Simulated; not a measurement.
# Br2F6K2Sn2, r2SCAN: a self-consistent calculation at fixed positions

Program: an electronic-structure code (development build), plane waves with its own PAW datasets. The cell is a known structure type with other elements put in, at an estimated volume. It was generated, and needn't be a real material.

## Input

Lengths are in Å, energies in eV and positions fractional. Keys for the starting density, mixing and convergence are left out.

```yaml
crystal:
  lattice:
    - [7.460979, 0.0, 0.0]
    - [-1.016655, 4.176814, 0.0]
    - [-2.938186, -2.329497, 7.747531]
  atoms:
    - { symbol: Br, position: [0.7687, 0.4343, 0.0704] }
    - { symbol: Br, position: [0.2313, 0.5657, 0.9296] }
    - { symbol: F, position: [0.435, 0.403, 0.32] }
    - { symbol: F, position: [0.565, 0.597, 0.68] }
    - { symbol: K, position: [0.6864, 0.0097, 0.3447] }
    - { symbol: K, position: [0.3136, 0.9903, 0.6553] }
    - { symbol: Sn, position: [0.1626, 0.3091, 0.2099] }
    - { symbol: Sn, position: [0.8374, 0.6909, 0.7901] }
    - { symbol: F, position: [0.125, 0.306, 0.415] }
    - { symbol: F, position: [0.875, 0.694, 0.585] }
    - { symbol: F, position: [0.236, 0.764, 0.301] }
    - { symbol: F, position: [0.764, 0.236, 0.699] }
kpoints:
  mp_grid: { grid: [3, 5, 3], shift: [0.5, 0.0, 0.5] }
magnetization:
  spin_polarized: false
scf:
  occupations: { method: fermi_dirac }
  lower_state_search: "off"
hamiltonian:
  pseudopotentials: { kind: paw }
  xc: r2scan
basis:
  ecutwfc: 500
```

## Result

- Free energy: -25614.8520 eV per cell, -2134.5710 eV per atom (its zero depends on the PAW datasets)
- Energy extrapolated to zero smearing: -25614.8338 eV per cell
- Valence electrons: 102
- k-points at the start of the run: 23
- Spin: not polarised

Electrons near each atom are the smooth valence density's integral over a sphere (radii in Å: Br 1.40, F 0.96, K 1.40, Sn 1.40). The spheres may overlap, only waves up to 11 Å⁻¹ are summed, and the values aren't ionic charges.

| Atom | Electrons |
|---|---|
| Br 1 | 6.09 |
| Br 2 | 6.09 |
| F 3 | 6.82 |
| F 4 | 6.82 |
| K 5 | 7.81 |
| K 6 | 7.81 |
| Sn 7 | 13.01 |
| Sn 8 | 13.01 |
| F 9 | 6.79 |
| F 10 | 6.79 |
| F 11 | 6.83 |
| F 12 | 6.83 |

Long-wave Fourier components of the smooth valence density, as its integral over the cell times exp(-iG·r), in electrons:

| h k l | d, Å | Re | Im |
|---|---|---|---|
| 0 0 1 | 7.747 | -13.3 | 0.00 |
| 1 0 0 | 6.636 | 6.34 | 0.00 |
| 1 0 -1 | 6.494 | 29.8 | 0.00 |
| 1 0 1 | 4.263 | -20.3 | 0.00 |
| 1 0 -2 | 4.151 | -2.58 | 0.00 |
| 0 1 -1 | 4.063 | 12.3 | 0.00 |
| 1 -1 0 | 4.054 | 7.16 | 0.00 |
| 0 1 0 | 4.000 | -15.7 | 0.00 |
| 0 0 2 | 3.874 | -27.4 | 0.00 |
| 1 -1 1 | 3.662 | 18.1 | 0.00 |
| 2 0 -1 | 3.623 | 18.3 | 0.00 |
| 1 -1 -1 | 3.526 | -24.3 | 0.00 |
| 2 0 0 | 3.318 | -25.4 | 0.00 |
| 0 1 -2 | 3.297 | 2.53 | 0.00 |

This state isn't known to be the ground state.
